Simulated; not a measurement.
# I6SnAg, a composed functional: a self-consistent calculation at fixed positions

Program: an electronic-structure code (development build), plane waves with its own PAW datasets. The cell is a known structure type with other elements put in, at an estimated volume. It was generated, and needn't be a real material.

## Input

Lengths are in Å, energies in eV and positions fractional. Keys for the starting density, mixing and convergence are left out.

```yaml
crystal:
  lattice:
    - [4.357397, 2.18227, 6.185637]
    - [-3.280758, 6.629385, 0.0]
    - [-3.61604, 2.18227, 6.185637]
  atoms:
    - { symbol: I, position: [0.748, 0.247, 0.123] }
    - { symbol: I, position: [0.252, 0.753, 0.877] }
    - { symbol: I, position: [0.737, 0.61, 0.529] }
    - { symbol: I, position: [0.263, 0.39, 0.471] }
    - { symbol: Sn, position: [0.5, 0.5, 0.0] }
    - { symbol: Ag, position: [0.0, 0.0, 0.0] }
    - { symbol: I, position: [0.25, 0.133, 0.114] }
    - { symbol: I, position: [0.75, 0.867, 0.886] }
kpoints:
  mp_grid: { grid: [2, 2, 2], shift: [0, 0, 0] }
magnetization:
  spin_polarized: false
scf:
  occupations: { method: fermi_dirac, width: 0.0141 }
hamiltonian:
  pseudopotentials: { kind: paw }
  xc:
    exchange: pbe
    correlation: pbe
    exx: [{ coeff: 0.216, omega: 1.182 }, { coeff: 0.128 }]
basis:
  ecutwfc: 420
```

## Result

The hybrid ran on the mesh above. Its free energy and density were then corrected to a 3×3×3 mesh, by adding the change that a PBE run showed between the two meshes.

- Free energy: -58718.0017 eV per cell, -7339.7502 eV per atom (its zero depends on the PAW datasets)
- Valence electrons: 135
- k-points at the start of the run: 8
- Spin: not polarised

Electrons near each atom are the smooth valence density's integral over a sphere (radii in Å: I 1.40, Sn 1.40, Ag 1.40). The spheres may overlap, only waves up to 11 Å⁻¹ are summed, and the values aren't ionic charges.

| Atom | Electrons |
|---|---|
| I 1 | 15.07 |
| I 2 | 15.07 |
| I 3 | 15.07 |
| I 4 | 15.07 |
| Sn 5 | 12.13 |
| Ag 6 | 17.96 |
| I 7 | 15.07 |
| I 8 | 15.07 |

Long-wave Fourier components of the smooth valence density, as its integral over the cell times exp(-iG·r), in electrons:

| h k l | d, Å | Re | Im |
|---|---|---|---|
| 1 0 0 | 6.708 | 2.28 | 0.00 |
| 0 1 0 | 6.252 | 2.76 | 0.00 |
| 1 0 1 | 6.186 | 3.13 | 0.00 |
| 0 1 1 | 6.101 | 4.46 | 0.00 |
| 0 0 1 | 5.613 | 41.9 | 0.00 |
| 1 1 1 | 5.383 | 40.3 | 0.00 |
| 1 -1 0 | 5.379 | 40.0 | 0.00 |
| 1 1 0 | 4.047 | 16.8 | 0.00 |
| 1 -1 -1 | 3.963 | 11.0 | 0.00 |
| 2 0 1 | 3.923 | 12.3 | 0.00 |
| 1 -1 1 | 3.809 | -3.50 | 0.00 |
| 1 1 2 | 3.741 | -12.8 | 0.00 |
| 0 2 1 | 3.697 | -11.1 | 0.00 |
| 1 0 -1 | 3.497 | 9.71 | 0.00 |

This state isn't known to be the ground state.
